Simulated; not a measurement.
# Sm3Pd3Hg3, PBE: a self-consistent calculation at fixed positions

Program: an electronic-structure code (development build), plane waves with its own PAW datasets. The cell is strained, with displaced atoms. It was generated, and needn't be a real material.

## Input

Lengths are in Å, energies in eV and positions fractional. Keys for the starting density, mixing and convergence are left out.

```yaml
crystal:
  lattice:
    - [3.946421, 6.678301, -0.153655]
    - [-4.064432, 6.746434, -0.051003]
    - [-0.05132, -0.059072, 3.819085]
  atoms:
    - { symbol: Sm, position: [0.606837, 0.375034, 0.458869] }
    - { symbol: Sm, position: [0.423145, 0.982996, 0.436529] }
    - { symbol: Sm, position: [0.012544, 0.593117, 0.470263] }
    - { symbol: Pd, position: [0.014562, 0.001877, 0.451664] }
    - { symbol: Pd, position: [0.32336, 0.363133, 0.938484] }
    - { symbol: Pd, position: [0.667872, 0.652354, 0.976538] }
    - { symbol: Hg, position: [0.263781, 0.744846, 0.002293] }
    - { symbol: Hg, position: [0.73464, 0.053764, 0.04403] }
    - { symbol: Hg, position: [0.973899, 0.265147, 0.982884] }
kpoints:
  mp_grid: { grid: [3, 3, 5], shift: [0.0, 0.0, 0.0] }
magnetization:
  spin_polarized: false
scf:
  occupations: { method: fermi_dirac }
  lower_state_search: "off"
hamiltonian:
  pseudopotentials: { kind: paw }
  xc: pbe
basis:
  ecutwfc: 420
```

## Result

- Free energy: -87083.7728 eV per cell, -9675.9748 eV per atom (its zero depends on the PAW datasets)
- Energy extrapolated to zero smearing: -87082.5269 eV per cell
- Valence electrons: 162
- k-points at the start of the run: 23
- Spin: not polarised

Electrons near each atom are the smooth valence density's integral over a sphere (radii in Å: Sm 1.40, Pd 1.40, Hg 1.40). The spheres may overlap, only waves up to 11 Å⁻¹ are summed, and the values aren't ionic charges.

| Atom | Electrons |
|---|---|
| Sm 1 | 13.79 |
| Sm 2 | 13.66 |
| Sm 3 | 13.68 |
| Pd 4 | 17.44 |
| Pd 5 | 17.32 |
| Pd 6 | 17.27 |
| Hg 7 | 18.70 |
| Hg 8 | 18.80 |
| Hg 9 | 18.70 |

Long-wave Fourier components of the smooth valence density, as its integral over the cell times exp(-iG·r), in electrons:

| h k l | d, Å | Re | Im |
|---|---|---|---|
| 0 1 0 | 6.931 | 3.41 | -5.83 |
| 1 0 0 | 6.823 | 6.18 | 2.11 |
| 1 1 0 | 6.709 | 17.9 | -0.48 |
| 1 -1 0 | 4.004 | -2.33 | 11.1 |
| 1 2 0 | 3.935 | 22.7 | -1.09 |
| 2 1 0 | 3.876 | 15.8 | -7.40 |
| 0 0 1 | 3.817 | 26.5 | -8.39 |
| 0 2 0 | 3.466 | 3.37 | -3.77 |
| 2 0 0 | 3.411 | 1.52 | -2.03 |
| 1 0 -1 | 3.387 | -12.2 | 3.83 |
| 1 1 -1 | 3.363 | -0.04 | 2.63 |
| 2 2 0 | 3.355 | -1.22 | 2.83 |
| 0 1 1 | 3.353 | -8.62 | -14.4 |
| 0 1 -1 | 3.333 | -12.8 | 9.81 |

This state isn't known to be the ground state.
